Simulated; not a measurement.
# BiMo2, PBE: a self-consistent calculation at fixed positions

Program: an electronic-structure code (development build), plane waves with its own PAW datasets. The system is an isolated atom, molecule or cluster in a periodic box.

## Input

Lengths are in Å, energies in eV and positions fractional. Keys for the starting density, mixing and convergence are left out.

```yaml
crystal:
  lattice:
    - [7.9774, 0.0, 0.0]
    - [0.0, 8.842834, 0.0]
    - [0.0, 0.0, 10.161218]
  atoms:
    - { symbol: Bi, position: [0.444607665, 0.598905377, 0.476988933] }
    - { symbol: Mo, position: [0.498723784, 0.401094623, 0.349053953] }
    - { symbol: Mo, position: [0.555392335, 0.482644606, 0.650946047] }
kpoints:
  mp_grid: { grid: [1, 1, 1], shift: [0.0, 0.0, 0.0] }
magnetization:
  spin_polarized: false
scf:
  occupations: { method: fermi_dirac, width: 0.0885 }
  lower_state_search: "off"
hamiltonian:
  pseudopotentials: { kind: paw }
  xc: pbe
basis:
  ecutwfc: 420
```

## Result

- Free energy: -22291.2221 eV per cell, -7430.4074 eV per atom (its zero depends on the PAW datasets)
- Energy extrapolated to zero smearing: -22291.0043 eV per cell
- Valence electrons: 43
- k-points at the start of the run: 1
- Spin: not polarised

Electrons near each atom are the smooth valence density's integral over a sphere (radii in Å: Bi 1.40, Mo 1.40). The spheres may overlap, only waves up to 11 Å⁻¹ are summed, and the values aren't ionic charges.

| Atom | Electrons |
|---|---|
| Bi 1 | 13.60 |
| Mo 2 | 12.70 |
| Mo 3 | 12.69 |

Long-wave Fourier components of the smooth valence density, as its integral over the cell times exp(-iG·r), in electrons:

| h k l | d, Å | Re | Im |
|---|---|---|---|
| 0 0 1 | 10.161 | -29.5 | -2.02 |
| 0 1 0 | 8.843 | -34.6 | -0.78 |
| 1 0 0 | 7.977 | -37.2 | -0.49 |
| 0 1 1 | 6.671 | 20.0 | -2.59 |
| 0 1 -1 | 6.671 | 27.0 | -2.30 |
| 1 0 1 | 6.275 | 21.6 | 4.18 |
| 1 0 -1 | 6.275 | 29.4 | -0.32 |
| 1 1 0 | 5.923 | 32.8 | 0.68 |
| 1 -1 0 | 5.923 | 27.3 | -1.50 |
| 1 1 1 | 5.117 | -16.1 | 0.60 |
| 1 1 -1 | 5.117 | -29.7 | 1.12 |
| 1 -1 1 | 5.117 | -17.8 | -3.14 |
| 1 -1 -1 | 5.117 | -18.2 | -2.61 |
| 0 0 2 | 5.081 | 4.52 | 3.24 |

This state isn't known to be the ground state.
